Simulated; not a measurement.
# Sb4Nd2Ir4, r2SCAN: a self-consistent calculation at fixed positions

Program: an electronic-structure code (development build), plane waves with its own PAW datasets. The cell is disordered. It was generated, and needn't be a real material.

## Input

Lengths are in Å, energies in eV and positions fractional. Keys for the starting density, mixing and convergence are left out.

```yaml
crystal:
  lattice:
    - [6.158974, 0.50104, -0.22599]
    - [-0.265445, 6.399137, -0.409259]
    - [-0.641227, 1.559302, 5.446528]
  atoms:
    - { symbol: Sb, position: [0.209897, 0.391816, 0.945072] }
    - { symbol: Sb, position: [0.543085, 0.405616, 0.357868] }
    - { symbol: Sb, position: [0.277445, 0.759457, 0.657376] }
    - { symbol: Sb, position: [0.976352, 0.052565, 0.973586] }
    - { symbol: Nd, position: [0.026837, 0.282225, 0.464592] }
    - { symbol: Nd, position: [0.8052, 0.780371, 0.436419] }
    - { symbol: Ir, position: [0.377511, 0.047548, 0.277905] }
    - { symbol: Ir, position: [0.552091, 0.974814, 0.895309] }
    - { symbol: Ir, position: [0.755749, 0.425183, 0.958922] }
    - { symbol: Ir, position: [0.203524, 0.689936, 0.203837] }
kpoints:
  mp_grid: { grid: [3, 3, 3], shift: [0.5, 0.5, 0.5] }
magnetization:
  spin_polarized: false
scf:
  occupations: { method: fermi_dirac }
  lower_state_search: standard
hamiltonian:
  pseudopotentials: { kind: paw }
  xc: r2scan
basis:
  ecutwfc: 500
```

## Result

- Free energy: -88475.5740 eV per cell, -8847.5574 eV per atom (its zero depends on the PAW datasets)
- Energy extrapolated to zero smearing: -88475.1814 eV per cell
- Valence electrons: 156
- k-points at the start of the run: 14
- Spin: not polarised

Electrons near each atom are the smooth valence density's integral over a sphere (radii in Å: Sb 1.40, Nd 1.40, Ir 1.40). The spheres may overlap, only waves up to 11 Å⁻¹ are summed, and the values aren't ionic charges.

| Atom | Electrons |
|---|---|
| Sb 1 | 13.44 |
| Sb 2 | 13.30 |
| Sb 3 | 13.32 |
| Sb 4 | 13.41 |
| Nd 5 | 11.68 |
| Nd 6 | 11.59 |
| Ir 7 | 16.17 |
| Ir 8 | 15.81 |
| Ir 9 | 15.81 |
| Ir 10 | 16.16 |

Long-wave Fourier components of the smooth valence density, as its integral over the cell times exp(-iG·r), in electrons:

| h k l | d, Å | Re | Im |
|---|---|---|---|
| 0 1 0 | 6.250 | 2.26 | -1.56 |
| 1 0 0 | 6.120 | -3.61 | -16.0 |
| 0 0 1 | 5.514 | 15.9 | -15.1 |
| 0 1 1 | 4.687 | 1.88 | -8.57 |
| 1 1 0 | 4.537 | 3.42 | -5.92 |
| 1 0 -1 | 4.408 | 11.8 | -1.50 |
| 1 -1 0 | 4.225 | -17.4 | 0.25 |
| 1 0 1 | 3.842 | -4.95 | 7.53 |
| 1 -1 -1 | 3.840 | 11.0 | 12.5 |
| 0 1 -1 | 3.740 | 4.75 | -14.4 |
| 1 1 1 | 3.612 | 5.82 | -0.31 |
| 1 1 -1 | 3.404 | -5.95 | 2.14 |
| 0 2 0 | 3.125 | 7.74 | 16.8 |
| 2 0 0 | 3.060 | -9.03 | -2.29 |

This state isn't known to be the ground state.
